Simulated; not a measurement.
# MoGa2, PBE: a self-consistent calculation at fixed positions

Program: an electronic-structure code (development build), plane waves with its own PAW datasets. The cell is a known structure type with other elements put in, then strained and with its atoms displaced. It was generated, and needn't be a real material.

## Input

Lengths are in Å, energies in eV and positions fractional. Keys for the starting density, mixing and convergence are left out.

```yaml
crystal:
  lattice:
    - [2.211185, 3.783011, 0.008608]
    - [-2.168497, 3.758365, 0.021991]
    - [-0.011047, 0.014583, 3.543729]
  atoms:
    - { symbol: Mo, position: [0.983034, 0.005805, 0.027935] }
    - { symbol: Ga, position: [0.357565, 0.315512, 0.510084] }
    - { symbol: Ga, position: [0.674439, 0.661155, 0.515363] }
kpoints:
  mp_grid: { grid: [5, 5, 5], shift: [0.5, 0.0, 0.5] }
magnetization:
  spin_polarized: false
scf:
  occupations: { method: fermi_dirac }
  lower_state_search: "off"
hamiltonian:
  pseudopotentials: { kind: paw }
  xc: pbe
basis:
  ecutwfc: 420
```

## Result

- Free energy: -12520.2407 eV per cell, -4173.4136 eV per atom (its zero depends on the PAW datasets)
- Energy extrapolated to zero smearing: -12520.1818 eV per cell
- Valence electrons: 40
- k-points at the start of the run: 63
- Spin: not polarised

Electrons near each atom are the smooth valence density's integral over a sphere (radii in Å: Mo 1.40, Ga 1.40). The spheres may overlap, only waves up to 11 Å⁻¹ are summed, and the values aren't ionic charges.

| Atom | Electrons |
|---|---|
| Mo 1 | 12.25 |
| Ga 2 | 12.06 |
| Ga 3 | 12.06 |

Long-wave Fourier components of the smooth valence density, as its integral over the cell times exp(-iG·r), in electrons:

| h k l | d, Å | Re | Im |
|---|---|---|---|
| 1 0 0 | 3.806 | -1.61 | 2.14 |
| 1 1 0 | 3.770 | -0.53 | 0.94 |
| 0 1 0 | 3.769 | -0.04 | -1.05 |
| 0 0 1 | 3.544 | -10.8 | -0.01 |
| 1 0 -1 | 2.595 | 15.5 | 1.63 |
| 0 1 1 | 2.594 | 13.8 | -1.42 |
| 1 1 1 | 2.593 | 14.7 | -1.57 |
| 1 0 1 | 2.592 | 15.1 | -2.02 |
| 1 1 -1 | 2.572 | 14.0 | 1.98 |
| 0 1 -1 | 2.569 | 14.2 | 2.09 |
| 2 1 0 | 2.191 | 19.6 | -1.00 |
| 1 -1 0 | 2.190 | 19.5 | -1.83 |
| 1 2 0 | 2.170 | 19.6 | 0.84 |
| 2 0 0 | 1.903 | -1.36 | 1.91 |

This state isn't known to be the ground state.
